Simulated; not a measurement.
# Pb2Sb2O4Cl2, a composed functional: a self-consistent calculation at fixed positions

Program: an electronic-structure code (development build), plane waves with its own PAW datasets. The cell is disordered. It was generated, and needn't be a real material.

## Input

Lengths are in Å, energies in eV and positions fractional. Keys for the starting density, mixing and convergence are left out.

```yaml
crystal:
  lattice:
    - [6.382103, -0.062597, -0.144859]
    - [-0.972849, 5.283107, -1.398676]
    - [-1.191039, -0.374579, 6.039706]
  atoms:
    - { symbol: Pb, position: [0.307779, 0.538604, 0.6788] }
    - { symbol: Pb, position: [0.026137, 0.071193, 0.204982] }
    - { symbol: Sb, position: [0.700446, 0.51816, 0.06477] }
    - { symbol: Sb, position: [0.907993, 0.177186, 0.728139] }
    - { symbol: O, position: [0.139281, 0.690096, 0.329786] }
    - { symbol: O, position: [0.401803, 0.046831, 0.762574] }
    - { symbol: O, position: [0.290693, 0.444559, 0.124861] }
    - { symbol: O, position: [0.942213, 0.704713, 0.567264] }
    - { symbol: Cl, position: [0.528511, 0.811544, 0.415329] }
    - { symbol: Cl, position: [0.59758, 0.325626, 0.417412] }
kpoints:
  mp_grid: { grid: [3, 4, 3], shift: [0.5, 0.5, 0.5] }
magnetization:
  spin_polarized: false
scf:
  occupations: { method: fermi_dirac }
  lower_state_search: "off"
hamiltonian:
  pseudopotentials: { kind: paw }
  xc: { exchange: { pbe: 0.48, rpbe: 0.52 }, correlation: vwn5 }
basis:
  ecutwfc: 420
```

## Result

- Free energy: -41611.2574 eV per cell, -4161.1257 eV per atom (its zero depends on the PAW datasets)
- Energy extrapolated to zero smearing: -41611.1523 eV per cell
- Valence electrons: 96
- k-points at the start of the run: 18
- Spin: not polarised

Electrons near each atom are the smooth valence density's integral over a sphere (radii in Å: Pb 1.40, Sb 1.40, O 0.95, Cl 1.28). The spheres may overlap, only waves up to 11 Å⁻¹ are summed, and the values aren't ionic charges.

| Atom | Electrons |
|---|---|
| Pb 1 | 11.85 |
| Pb 2 | 11.86 |
| Sb 3 | 12.80 |
| Sb 4 | 12.85 |
| O 5 | 5.35 |
| O 6 | 5.37 |
| O 7 | 5.40 |
| O 8 | 5.37 |
| Cl 9 | 6.19 |
| Cl 10 | 6.23 |

Long-wave Fourier components of the smooth valence density, as its integral over the cell times exp(-iG·r), in electrons:

| h k l | d, Å | Re | Im |
|---|---|---|---|
| 1 0 0 | 6.034 | 6.15 | -0.29 |
| 0 0 1 | 5.704 | -5.41 | 0.14 |
| 0 1 0 | 5.171 | -11.2 | -4.53 |
| 1 0 -1 | 4.876 | -1.78 | 7.63 |
| 0 1 -1 | 4.646 | -11.7 | -10.0 |
| 1 -1 0 | 4.531 | 7.64 | 6.94 |
| 1 -1 1 | 3.682 | -0.90 | -15.1 |
| 1 1 -1 | 3.681 | 3.87 | -10.9 |
| 1 0 1 | 3.667 | 1.30 | 3.37 |
| 1 1 0 | 3.513 | 17.9 | -2.83 |
| 1 -1 -1 | 3.428 | 21.4 | 4.93 |
| 0 1 1 | 3.334 | 1.84 | -4.92 |
| 2 0 -1 | 3.038 | 15.1 | -1.70 |
| 2 0 0 | 3.017 | 2.65 | 5.93 |

This state isn't known to be the ground state.
